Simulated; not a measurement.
# RbF3V, B3LYP: a self-consistent calculation at fixed positions

Program: an electronic-structure code (development build), plane waves with its own PAW datasets. The cell is strained, with displaced atoms. It was generated, and needn't be a real material.

## Input

Lengths are in Å, energies in eV and positions fractional. Keys for the starting density, mixing and convergence are left out.

```yaml
crystal:
  lattice:
    - [4.052346, 0.104836, -0.10951]
    - [0.104836, 4.249301, 0.117725]
    - [-0.10951, 0.117725, 4.246014]
  atoms:
    - { symbol: Rb, position: [0.018011, 0.982059, 0.01203] }
    - { symbol: F, position: [0.525547, 0.527298, 0.990295] }
    - { symbol: F, position: [0.986734, 0.495392, 0.511324] }
    - { symbol: F, position: [0.487254, 0.012036, 0.497234] }
    - { symbol: V, position: [0.507778, 0.505401, 0.505226], spin: 2.0 }
kpoints:
  mp_grid: { grid: [3, 3, 3], shift: [0, 0, 0] }
magnetization:
  spin_polarized: true
scf:
  occupations: { method: gaussian, width: 0.0944 }
hamiltonian:
  pseudopotentials: { kind: paw }
  xc: b3lyp
basis:
  ecutwfc: 420
```

## Result

The hybrid ran on the mesh above. Its free energy and density were then corrected to a 5×4×4 mesh, by adding the change that a BLYP run showed between the two meshes.

- Free energy: -8635.7676 eV per cell, -1727.1535 eV per atom (its zero depends on the PAW datasets)
- Valence electrons: 43
- k-points at the start of the run: 14
- Spin: collinear
- Total spin moment of the cell: about 3.0 μB

Electrons near each atom are the smooth valence density's integral over a sphere (radii in Å: Rb 1.40, F 0.96, V 1.40). The spheres may overlap, only waves up to 11 Å⁻¹ are summed, and the values aren't ionic charges. The spin moments are the program's own, from other spheres that don't overlap.

| Atom | Electrons | Spin moment, μB |
|---|---|---|
| Rb 1 | 7.49 | 0.00 |
| F 2 | 6.76 | 0.03 |
| F 3 | 6.79 | 0.04 |
| F 4 | 6.76 | 0.03 |
| V 5 | 12.27 | 2.15 |

Long-wave Fourier components of the smooth valence density, as its integral over the cell times exp(-iG·r), in electrons:

| h k l | d, Å | Re | Im |
|---|---|---|---|
| 0 1 0 | 4.240 | -10.4 | 1.42 |
| 0 0 1 | 4.236 | -10.5 | 0.61 |
| 1 0 0 | 4.044 | -10.4 | 0.86 |
| 0 1 1 | 3.087 | 7.26 | 0.30 |
| 1 0 -1 | 3.009 | 7.23 | 0.43 |
| 1 1 0 | 3.007 | 6.74 | -3.16 |
| 0 1 -1 | 2.914 | 6.85 | 3.07 |
| 1 -1 0 | 2.852 | 6.57 | -2.07 |
| 1 0 1 | 2.848 | 6.50 | -0.40 |
| 1 -1 -1 | 2.456 | 10.3 | 0.46 |
| 1 1 -1 | 2.452 | 9.97 | -0.45 |
| 1 1 1 | 2.452 | 10.3 | -0.39 |
| 1 -1 1 | 2.285 | 9.42 | 0.60 |
| 0 2 0 | 2.120 | 20.9 | -1.78 |

This state isn't known to be the ground state. A hybrid can settle in a wrong state on a partly filled d or f shell, so these values are doubtful.
